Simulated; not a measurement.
# CsF6Nd, PBE +U: a self-consistent calculation at fixed positions

Program: an electronic-structure code (development build), plane waves with its own PAW datasets. The cell is a known structure type with other elements put in, at an estimated volume. It was generated, and needn't be a real material.

## Input

Lengths are in Å, energies in eV and positions fractional. Keys for the starting density, mixing and convergence are left out.

```yaml
crystal:
  lattice:
    - [5.49418435, 0.0, 0.0]
    - [-0.5265981, 5.46888942, 0.0]
    - [-0.5265981, -0.57973466, 5.43807616]
  atoms:
    - { symbol: Cs, position: [0.5, 0.5, 0.5] }
    - { symbol: F, position: [0.6789, 0.8036, 0.0813] }
    - { symbol: F, position: [0.0813, 0.6789, 0.8036] }
    - { symbol: F, position: [0.8036, 0.0813, 0.6789] }
    - { symbol: F, position: [0.3211, 0.1964, 0.9187] }
    - { symbol: F, position: [0.9187, 0.3211, 0.1964] }
    - { symbol: F, position: [0.1964, 0.9187, 0.3211] }
    - { symbol: Nd, position: [0.0, 0.0, 0.0], spin: 3.0 }
kpoints:
  mp_grid: { grid: [4, 4, 4], shift: [0.0, 0.0, 0.0] }
magnetization:
  spin_polarized: true
scf:
  occupations: { method: cold, width: 0.0238 }
  lower_state_search: "off"
hamiltonian:
  pseudopotentials: { kind: paw }
  xc: pbe
  hubbard:
    projectors: all-electron-ortho-atomic
    sites: [{ species: Nd, l: f, u_eff: 6.31 }]
basis:
  ecutwfc: 420
```

## Result

- Free energy: -17854.9017 eV per cell, -2231.8627 eV per atom (its zero depends on the PAW datasets)
- Valence electrons: 65
- Spin: collinear
- Total spin moment of the cell: about 1.0 μB

Electrons near each atom are the smooth valence density's integral over a sphere (radii in Å: Cs 1.40, F 0.96, Nd 1.40). The spheres may overlap, only waves up to 11 Å⁻¹ are summed, and the values aren't ionic charges. The spin moments are the program's own, from other spheres that don't overlap.

| Atom | Electrons | Spin moment, μB |
|---|---|---|
| Cs 1 | 6.68 | -0.01 |
| F 2 | 6.64 | -0.19 |
| F 3 | 6.64 | -0.19 |
| F 4 | 6.64 | -0.19 |
| F 5 | 6.64 | -0.19 |
| F 6 | 6.64 | -0.19 |
| F 7 | 6.64 | -0.19 |
| Nd 8 | 11.90 | 2.05 |

Eigenvalues of the Hubbard occupation matrices (spin up; spin down):

- Nd 8 4f: 0.03 0.04 0.04 0.25 0.25 0.91 1.00; 0.00 0.02 0.02 0.02 0.05 0.07 0.07

Long-wave Fourier components of the smooth valence density, as its integral over the cell times exp(-iG·r), in electrons:

| h k l | d, Å | Re | Im |
|---|---|---|---|
| 0 0 1 | 5.438 | 14.4 | 0.00 |
| 1 0 0 | 5.438 | 14.4 | 0.00 |
| 0 1 0 | 5.438 | 14.4 | 0.00 |
| 0 1 -1 | 4.067 | 9.89 | 0.00 |
| 1 0 -1 | 4.067 | 9.89 | 0.00 |
| 1 -1 0 | 4.067 | 9.89 | 0.00 |
| 0 1 1 | 3.656 | 9.89 | 0.00 |
| 1 0 1 | 3.656 | 9.89 | 0.00 |
| 1 1 0 | 3.656 | 9.89 | 0.00 |
| 1 1 -1 | 3.257 | 8.29 | 0.00 |
| 1 -1 1 | 3.257 | 8.29 | 0.00 |
| 1 -1 -1 | 3.257 | 8.29 | 0.00 |
| 1 1 1 | 2.852 | -26.1 | 0.00 |
| 0 0 2 | 2.719 | -1.18 | 0.00 |

This state isn't known to be the ground state. An open f shell has many self-consistent states, and a run often ends in a higher one.
